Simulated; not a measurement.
# Sr2HO6B2, a composed functional: a self-consistent calculation at fixed positions

Program: an electronic-structure code (development build), plane waves with its own PAW datasets. The cell is a known structure type with other elements put in, at an estimated volume. It was generated, and needn't be a real material.

## Input

Lengths are in Å, energies in eV and positions fractional. Keys for the starting density, mixing and convergence are left out.

```yaml
crystal:
  lattice:
    - [0.0, 5.095898, 0.0]
    - [4.46863, -2.547949, 0.0]
    - [2.894739, 0.0, -5.289324]
  atoms:
    - { symbol: Sr, position: [0.2895, 0.579, 0.183] }
    - { symbol: Sr, position: [0.7105, 0.421, 0.817] }
    - { symbol: H, position: [0.5, 0.0, 0.5] }
    - { symbol: O, position: [0.7427, 0.9546, 0.7681] }
    - { symbol: O, position: [0.7881, 0.0454, 0.2319] }
    - { symbol: O, position: [0.2573, 0.0454, 0.2319] }
    - { symbol: O, position: [0.2119, 0.9546, 0.7681] }
    - { symbol: O, position: [0.2305, 0.461, 0.666] }
    - { symbol: O, position: [0.7695, 0.539, 0.334] }
    - { symbol: B, position: [0.065, 0.13, 0.738] }
    - { symbol: B, position: [0.935, 0.87, 0.262] }
kpoints:
  mp_grid: { grid: [4, 5, 4], shift: [0.0, 0.0, 0.5] }
magnetization:
  spin_polarized: false
scf:
  occupations: { method: fermi_dirac }
  lower_state_search: "off"
hamiltonian:
  pseudopotentials: { kind: paw }
  xc:
    exchange: { pbe: { weight: 1.0, kappa: 1.214, mu: 0.144 } }
    correlation: { pbe: { weight: 1.0, beta: 0.0825 } }
basis:
  ecutwfc: 420
```

## Result

- Free energy: -10686.7863 eV per cell, -971.5260 eV per atom (its zero depends on the PAW datasets)
- Energy extrapolated to zero smearing: -10686.7007 eV per cell
- Valence electrons: 63
- k-points at the start of the run: 40
- Spin: not polarised

Electrons near each atom are the smooth valence density's integral over a sphere (radii in Å: Sr 1.40, H 0.66, O 0.95, B 1.15). The spheres may overlap, only waves up to 11 Å⁻¹ are summed, and the values aren't ionic charges.

| Atom | Electrons |
|---|---|
| Sr 1 | 8.10 |
| Sr 2 | 8.10 |
| H 3 | 0.26 |
| O 4 | 5.77 |
| O 5 | 5.77 |
| O 6 | 5.77 |
| O 7 | 5.77 |
| O 8 | 5.82 |
| O 9 | 5.82 |
| B 10 | 5.52 |
| B 11 | 5.52 |

Long-wave Fourier components of the smooth valence density, as its integral over the cell times exp(-iG·r), in electrons:

| h k l | d, Å | Re | Im |
|---|---|---|---|
| 0 0 1 | 5.289 | 1.90 | 0.00 |
| 0 1 1 | 4.283 | 6.63 | 0.00 |
| 1 0 0 | 4.273 | 2.80 | 0.00 |
| 1 -1 0 | 4.273 | 2.80 | 0.00 |
| 0 1 0 | 3.920 | 1.92 | 0.00 |
| 1 0 1 | 3.853 | -2.05 | 0.00 |
| 1 -1 -1 | 3.853 | -2.05 | 0.00 |
| 1 0 -1 | 2.966 | -1.26 | 0.00 |
| 1 -1 1 | 2.966 | -1.26 | 0.00 |
| 0 1 2 | 2.943 | -8.26 | 0.00 |
| 0 0 2 | 2.645 | -27.0 | 0.00 |
| 0 1 -1 | 2.607 | 0.67 | 0.00 |
| 1 1 1 | 2.572 | 3.59 | 0.00 |
| 1 -2 -1 | 2.572 | 3.59 | 0.00 |

This state isn't known to be the ground state.
